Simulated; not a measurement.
# Ru2Si2Tb, a composed functional: a self-consistent calculation at fixed positions

Program: an electronic-structure code (development build), plane waves with its own PAW datasets. The cell is a crystal's, with a point defect. It was generated, and needn't be a real material.

## Input

Lengths are in Å, energies in eV and positions fractional. Keys for the starting density, mixing and convergence are left out.

```yaml
crystal:
  lattice:
    - [0.05642, 4.095989, 0.077566]
    - [3.987759, 0.05642, -0.059698]
    - [2.090927, 1.986764, -4.782064]
  atoms:
    - { symbol: Ru, position: [0.733476, 0.252011, 0.497573] }
    - { symbol: Si, position: [0.257538, 0.740315, 0.505173] }
    - { symbol: Tb, position: [0.00834, 0.997493, 0.002657] }
    - { symbol: Si, position: [0.369403, 0.364249, 0.256227] }
    - { symbol: Ru, position: [0.629497, 0.634983, 0.736248] }
kpoints:
  mp_grid: { grid: [5, 5, 4], shift: [0.0, 0.5, 0.5] }
magnetization:
  spin_polarized: false
scf:
  occupations: { method: fermi_dirac }
  lower_state_search: "off"
hamiltonian:
  pseudopotentials: { kind: paw }
  xc:
    exchange: { pbe: { weight: 1.0, kappa: 0.608, mu: 0.1653 } }
    correlation: pbe
basis:
  ecutwfc: 420
```

## Result

- Free energy: -22794.8463 eV per cell, -4558.9693 eV per atom (its zero depends on the PAW datasets)
- Energy extrapolated to zero smearing: -22794.4277 eV per cell
- Valence electrons: 59
- k-points at the start of the run: 50
- Spin: not polarised

Electrons near each atom are the smooth valence density's integral over a sphere (radii in Å: Ru 1.40, Si 1.40, Tb 1.40). The spheres may overlap, only waves up to 11 Å⁻¹ are summed, and the values aren't ionic charges.

| Atom | Electrons |
|---|---|
| Ru 1 | 15.80 |
| Si 2 | 4.04 |
| Tb 3 | 16.96 |
| Si 4 | 4.07 |
| Ru 5 | 15.86 |

Long-wave Fourier components of the smooth valence density, as its integral over the cell times exp(-iG·r), in electrons:

| h k l | d, Å | Re | Im |
|---|---|---|---|
| 0 0 1 | 4.787 | -1.37 | 10.1 |
| 1 0 0 | 3.816 | 3.11 | 16.0 |
| 0 1 1 | 3.719 | 4.28 | 2.57 |
| 1 0 1 | 3.712 | 6.12 | -17.8 |
| 0 1 0 | 3.640 | 4.44 | -2.19 |
| 1 1 1 | 2.897 | 11.3 | -1.57 |
| 1 -1 0 | 2.815 | 11.0 | -1.45 |
| 1 0 -1 | 2.564 | 17.8 | -3.22 |
| 0 1 2 | 2.528 | 17.0 | -12.3 |
| 1 1 0 | 2.484 | 17.4 | -6.96 |
| 1 -1 -1 | 2.479 | 17.8 | -7.07 |
| 1 1 2 | 2.473 | 17.4 | 7.54 |
| 1 0 2 | 2.471 | 15.3 | 2.10 |
| 0 1 -1 | 2.455 | 16.7 | 11.9 |

This state isn't known to be the ground state.
